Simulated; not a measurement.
# AuClBa2, RPBE with spin-orbit coupling: a self-consistent calculation at fixed positions

Program: an electronic-structure code (development build), plane waves with its own PAW datasets. The cell is a known structure type with other elements put in, at an estimated volume. It was generated, and needn't be a real material.

## Input

Lengths are in Å, energies in eV and positions fractional. Keys for the starting density, mixing and convergence are left out.

```yaml
crystal:
  lattice:
    - [2.337687, 4.048988, 0.0]
    - [-2.337687, 4.048988, 0.0]
    - [-2.337687, 1.349659, 7.642534]
  atoms:
    - { symbol: Au, position: [0.5, 0.0, 0.5] }
    - { symbol: Cl, position: [0.0, 0.0, 0.0] }
    - { symbol: Ba, position: [0.245, 0.51, 0.735] }
    - { symbol: Ba, position: [0.755, 0.49, 0.265] }
kpoints:
  mp_grid: { grid: [5, 5, 3], shift: [0.0, 0.5, 0.5] }
magnetization:
  noncollinear: true
  spin_orbit: true
scf:
  occupations: { method: fermi_dirac }
hamiltonian:
  pseudopotentials: { kind: paw_fr }
  xc: rpbe
basis:
  ecutwfc: 420
```

## Result

- Free energy: -26217.2662 eV per cell, -6554.3165 eV per atom (its zero depends on the PAW datasets)
- Energy extrapolated to zero smearing: -26217.2308 eV per cell
- Valence electrons: 46
- k-points at the start of the run: 24
- Spin: spinor wavefunctions, with every site's spin moment under 0.01 μB

Electrons near each atom are the smooth valence density's integral over a sphere (radii in Å: Au 1.40, Cl 1.28, Ba 1.40). The spheres may overlap, only waves up to 11 Å⁻¹ are summed, and the values aren't ionic charges.

| Atom | Electrons |
|---|---|
| Au 1 | 17.86 |
| Cl 2 | 6.24 |
| Ba 3 | 7.37 |
| Ba 4 | 7.37 |

Long-wave Fourier components of the smooth valence density, as its integral over the cell times exp(-iG·r), in electrons:

| h k l | d, Å | Re | Im |
|---|---|---|---|
| 0 0 1 | 7.643 | -13.0 | 0.00 |
| 1 0 0 | 3.987 | -9.19 | 0.00 |
| 1 1 0 | 3.987 | -9.19 | 0.00 |
| 0 1 1 | 3.987 | -9.19 | 0.00 |
| 0 0 2 | 3.821 | 8.93 | 0.00 |
| 1 1 1 | 3.818 | 8.93 | 0.00 |
| 0 1 0 | 3.818 | 8.93 | 0.00 |
| 1 0 -1 | 3.818 | 8.93 | 0.00 |
| 0 1 2 | 3.307 | 24.7 | 0.00 |
| 1 0 1 | 3.307 | 24.7 | 0.00 |
| 1 1 -1 | 3.307 | 24.7 | 0.00 |
| 0 1 -1 | 3.035 | -7.14 | 0.00 |
| 1 0 -2 | 3.035 | -7.14 | 0.00 |
| 1 1 2 | 3.035 | -7.14 | 0.00 |

This state isn't known to be the ground state.
